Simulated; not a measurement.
# LiH2CN, a composed functional: a self-consistent calculation at fixed positions

Program: an electronic-structure code (development build), plane waves with its own PAW datasets. The system is an isolated atom, molecule or cluster in a periodic box.

## Input

Lengths are in Å, energies in eV and positions fractional. Keys for the starting density, mixing and convergence are left out.

```yaml
crystal:
  lattice:
    - [10.553524, 0.0, 0.0]
    - [0.0, 11.647919, 0.0]
    - [0.0, 0.0, 8.618607]
  atoms:
    - { symbol: Li, position: [0.512451116, 0.440772202, 0.520193172] }
    - { symbol: H, position: [0.364330577, 0.42635904, 0.52813776] }
    - { symbol: H, position: [0.599543386, 0.33009941, 0.553875559] }
    - { symbol: C, position: [0.589557608, 0.585404891, 0.472385862] }
    - { symbol: "N", position: [0.635669423, 0.66990059, 0.446124441] }
kpoints:
  mp_grid: { grid: [1, 1, 1], shift: [0.0, 0.0, 0.0] }
magnetization:
  spin_polarized: false
scf:
  occupations: { method: gaussian, width: 0.0964 }
  lower_state_search: "off"
hamiltonian:
  pseudopotentials: { kind: paw }
  xc: { exchange: r2scan, correlation: pbe }
basis:
  ecutwfc: 500
```

## Result

- Free energy: -865.3822 eV per cell, -173.0764 eV per atom (its zero depends on the PAW datasets)
- Energy extrapolated to zero smearing: -865.3495 eV per cell
- Valence electrons: 14
- k-points at the start of the run: 1
- Spin: not polarised

Electrons near each atom are the smooth valence density's integral over a sphere (radii in Å: Li 1.40, H 0.66, C 1.06, N 1.02). The spheres may overlap, only waves up to 11 Å⁻¹ are summed, and the values aren't ionic charges.

| Atom | Electrons |
|---|---|
| Li 1 | 3.18 |
| H 2 | 0.48 |
| H 3 | 0.48 |
| C 4 | 4.72 |
| N 5 | 5.31 |

Long-wave Fourier components of the smooth valence density, as its integral over the cell times exp(-iG·r), in electrons:

| h k l | d, Å | Re | Im |
|---|---|---|---|
| 0 1 0 | 11.648 | -9.52 | 4.22 |
| 1 0 0 | 10.553 | -10.6 | 5.89 |
| 0 0 1 | 8.619 | -12.7 | -1.50 |
| 1 1 0 | 7.821 | 3.43 | -5.87 |
| 1 -1 0 | 7.821 | 11.5 | -0.72 |
| 0 1 1 | 6.928 | 10.9 | -3.02 |
| 0 1 -1 | 6.928 | 6.54 | -4.47 |
| 1 0 1 | 6.675 | 11.1 | -4.37 |
| 1 0 -1 | 6.675 | 8.19 | -6.18 |
| 0 2 0 | 5.824 | 0.95 | -3.91 |
| 1 1 1 | 5.792 | -5.59 | 6.07 |
| 1 1 -1 | 5.792 | -0.91 | 4.41 |
| 1 -1 1 | 5.792 | -9.81 | -1.02 |
| 1 -1 -1 | 5.792 | -11.2 | 2.40 |

This state isn't known to be the ground state.
